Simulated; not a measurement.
# Rh5B4La2, r2SCAN: a self-consistent calculation at fixed positions

Program: an electronic-structure code (development build), plane waves with its own PAW datasets. The cell is strained, with displaced atoms. It was generated, and needn't be a real material.

## Input

Lengths are in Å, energies in eV and positions fractional. Keys for the starting density, mixing and convergence are left out.

```yaml
crystal:
  lattice:
    - [-5.423331, -0.043683, 0.019972]
    - [2.691127, 0.059451, 5.624723]
    - [2.751127, 4.948152, 0.023051]
  atoms:
    - { symbol: Rh, position: [0.230031, 0.506873, 0.493131] }
    - { symbol: Rh, position: [0.711036, 0.506239, 0.498701] }
    - { symbol: B, position: [0.477136, 0.251443, 0.682277] }
    - { symbol: B, position: [0.801341, 0.293367, 0.310356] }
    - { symbol: B, position: [0.560907, 0.763272, 0.327682] }
    - { symbol: B, position: [0.234112, 0.741542, 0.699343] }
    - { symbol: La, position: [0.208405, 0.321241, 0.043082] }
    - { symbol: La, position: [0.841354, 0.73095, 0.005211] }
    - { symbol: Rh, position: [0.030218, 0.011478, 0.516187] }
    - { symbol: Rh, position: [0.513538, 0.992038, 0.501176] }
    - { symbol: Rh, position: [0.481732, 8.8e-05, 0.001862] }
kpoints:
  mp_grid: { grid: [4, 3, 4], shift: [0.0, 0.0, 0.0] }
magnetization:
  spin_polarized: false
scf:
  occupations: { method: cold, width: 0.1184 }
  lower_state_search: "off"
hamiltonian:
  pseudopotentials: { kind: paw }
  xc: r2scan
basis:
  ecutwfc: 500
```

## Result

- Free energy: -45238.5316 eV per cell, -4112.5938 eV per atom (its zero depends on the PAW datasets)
- Energy extrapolated to zero smearing: -45238.5291 eV per cell
- Valence electrons: 119
- k-points at the start of the run: 26
- Spin: not polarised

Electrons near each atom are the smooth valence density's integral over a sphere (radii in Å: Rh 1.40, B 1.15, La 1.40). The spheres may overlap, only waves up to 11 Å⁻¹ are summed, and the values aren't ionic charges.

| Atom | Electrons |
|---|---|
| Rh 1 | 16.93 |
| Rh 2 | 16.99 |
| B 3 | 3.17 |
| B 4 | 3.04 |
| B 5 | 3.35 |
| B 6 | 3.07 |
| La 7 | 8.39 |
| La 8 | 8.33 |
| Rh 9 | 16.72 |
| Rh 10 | 16.71 |
| Rh 11 | 16.78 |

Long-wave Fourier components of the smooth valence density, as its integral over the cell times exp(-iG·r), in electrons:

| h k l | d, Å | Re | Im |
|---|---|---|---|
| 0 1 0 | 5.634 | 9.79 | 1.69 |
| 0 0 1 | 4.926 | -31.8 | -1.45 |
| 1 0 -1 | 4.403 | -8.01 | -1.03 |
| 1 -1 -1 | 4.403 | -9.54 | -2.01 |
| 1 0 0 | 4.372 | -13.2 | -3.76 |
| 1 -1 0 | 4.332 | -5.12 | -0.95 |
| 0 1 1 | 3.733 | 8.66 | 2.67 |
| 0 1 -1 | 3.684 | 10.8 | -2.84 |
| 1 1 0 | 2.957 | -15.2 | -1.43 |
| 1 1 -1 | 2.954 | -16.7 | 0.78 |
| 1 -2 -1 | 2.954 | -14.0 | -5.33 |
| 1 -2 0 | 2.920 | -14.7 | -1.18 |
| 0 2 0 | 2.817 | 39.9 | 0.64 |
| 1 -1 -2 | 2.749 | -1.03 | 2.28 |

This state isn't known to be the ground state.
